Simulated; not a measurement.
# Na2Au3, a composed functional: a self-consistent calculation at fixed positions

Program: an electronic-structure code (development build), plane waves with its own PAW datasets. The cell is a crystal's, with a point defect. It was generated, and needn't be a real material.

## Input

Lengths are in Å, energies in eV and positions fractional. Keys for the starting density, mixing and convergence are left out.

```yaml
crystal:
  lattice:
    - [-2.4e-05, 3.96931, 3.969561]
    - [3.969528, 2.9e-05, 3.969507]
    - [3.969361, 3.969089, 0.000196]
  atoms:
    - { symbol: Na, position: [0.995494, 0.967144, 0.015418] }
    - { symbol: Na, position: [0.257228, 0.193256, 0.285323] }
    - { symbol: Au, position: [0.63931, 0.651676, 0.598422] }
    - { symbol: Au, position: [0.079831, 0.641296, 0.645277] }
    - { symbol: Au, position: [0.649267, 0.144393, 0.603354] }
kpoints:
  mp_grid: { grid: [2, 2, 2], shift: [0, 0, 0] }
magnetization:
  spin_polarized: false
scf:
  occupations: { method: fermi_dirac }
hamiltonian:
  pseudopotentials: { kind: paw }
  xc:
    exchange: pbe
    correlation: pbe
    exx: { coeff: 0.35, omega: 0.178 }
basis:
  ecutwfc: 420
```

## Result

The hybrid ran on the mesh above. Its free energy and density were then corrected to a 4×4×4 mesh, by adding the change that a PBE run showed between the two meshes.

- Free energy: -42434.6381 eV per cell, -8486.9276 eV per atom (its zero depends on the PAW datasets)
- Valence electrons: 75
- k-points at the start of the run: 8
- Spin: not polarised

Electrons near each atom are the smooth valence density's integral over a sphere (radii in Å: Na 1.40, Au 1.40). The spheres may overlap, only waves up to 11 Å⁻¹ are summed, and the values aren't ionic charges.

| Atom | Electrons |
|---|---|
| Na 1 | 8.24 |
| Na 2 | 8.25 |
| Au 3 | 17.85 |
| Au 4 | 17.86 |
| Au 5 | 17.83 |

Long-wave Fourier components of the smooth valence density, as its integral over the cell times exp(-iG·r), in electrons:

| h k l | d, Å | Re | Im |
|---|---|---|---|
| 1 0 0 | 4.583 | 1.78 | 9.42 |
| 1 1 1 | 4.583 | -3.91 | -2.22 |
| 0 1 0 | 4.583 | 0.96 | 6.79 |
| 0 0 1 | 4.583 | -28.3 | 22.2 |
| 0 1 1 | 3.970 | -3.47 | -14.1 |
| 1 1 0 | 3.969 | -2.17 | 13.5 |
| 1 0 1 | 3.969 | -1.09 | -13.0 |
| 1 2 1 | 2.807 | 1.75 | 10.1 |
| 2 1 1 | 2.807 | 2.25 | -3.46 |
| 1 -1 0 | 2.807 | 2.20 | -6.62 |
| 1 0 -1 | 2.807 | 23.8 | -8.40 |
| 1 1 2 | 2.807 | 23.8 | -2.28 |
| 0 1 -1 | 2.807 | 22.2 | 4.90 |
| 2 2 1 | 2.394 | 23.0 | -25.1 |

This state isn't known to be the ground state.
